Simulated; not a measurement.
# Sn2Hf2Pd2, a composed functional: a self-consistent calculation at fixed positions

Program: an electronic-structure code (development build), plane waves with its own PAW datasets. The cell is strained, with displaced atoms. It was generated, and needn't be a real material.

## Input

Lengths are in Å, energies in eV and positions fractional. Keys for the starting density, mixing and convergence are left out.

```yaml
crystal:
  lattice:
    - [-3.180431, 0.00814, 3.286568]
    - [3.184775, 0.006617, 3.290912]
    - [-0.001523, 6.512304, 0.014757]
  atoms:
    - { symbol: Sn, position: [0.960716, 0.990641, 0.487732] }
    - { symbol: Sn, position: [0.487876, 0.4786, 0.98042] }
    - { symbol: Hf, position: [0.01216, 0.001195, 0.982016] }
    - { symbol: Hf, position: [0.480696, 0.492197, 0.497779] }
    - { symbol: Pd, position: [0.983079, 0.473303, 0.227121] }
    - { symbol: Pd, position: [0.519213, 0.961106, 0.735466] }
kpoints:
  mp_grid: { grid: [2, 2, 2], shift: [0, 0, 0] }
magnetization:
  spin_polarized: false
scf:
  occupations: { method: fermi_dirac }
hamiltonian:
  pseudopotentials: { kind: paw }
  xc:
    exchange: pbe
    correlation: pbe
    exx: [{ coeff: 0.192, omega: 1.151 }, { coeff: 0.061 }]
basis:
  ecutwfc: 420
```

## Result

The hybrid ran on the mesh above. Its free energy and density were then corrected to a 4×4×3 mesh, by adding the change that a PBE run showed between the two meshes.

- Free energy: -57448.6766 eV per cell, -9574.7794 eV per atom (its zero depends on the PAW datasets)
- Valence electrons: 116
- k-points at the start of the run: 8
- Spin: not polarised

Electrons near each atom are the smooth valence density's integral over a sphere (radii in Å: Sn 1.40, Hf 1.40, Pd 1.40). The spheres may overlap, only waves up to 11 Å⁻¹ are summed, and the values aren't ionic charges.

| Atom | Electrons |
|---|---|
| Sn 1 | 12.34 |
| Sn 2 | 12.35 |
| Hf 3 | 23.78 |
| Hf 4 | 23.76 |
| Pd 5 | 17.48 |
| Pd 6 | 17.59 |

Long-wave Fourier components of the smooth valence density, as the integral over the cell of the density times exp(-iG·r), in electrons:

| h k l | d, Å | Re | Im |
|---|---|---|---|
| 0 0 1 | 6.512 | 0.65 | 2.96 |
| 0 1 0 | 4.577 | -0.14 | -0.90 |
| 1 0 0 | 4.571 | -0.17 | 0.98 |
| 0 1 1 | 3.750 | 11.5 | 25.2 |
| 1 0 1 | 3.748 | 23.3 | -28.3 |
| 0 1 -1 | 3.740 | 22.1 | -28.5 |
| 1 0 -1 | 3.735 | 22.9 | 23.9 |
| 1 1 0 | 3.289 | 28.8 | 1.11 |
| 0 0 2 | 3.256 | 28.9 | 2.27 |
| 1 -1 0 | 3.183 | 29.2 | 6.27 |
| 1 1 1 | 2.941 | -1.79 | -3.69 |
| 1 1 -1 | 2.930 | 1.17 | -7.00 |
| 1 -1 1 | 2.860 | -3.63 | -1.82 |
| 1 -1 -1 | 2.859 | 2.32 | -7.18 |

This state isn't known to be the ground state.
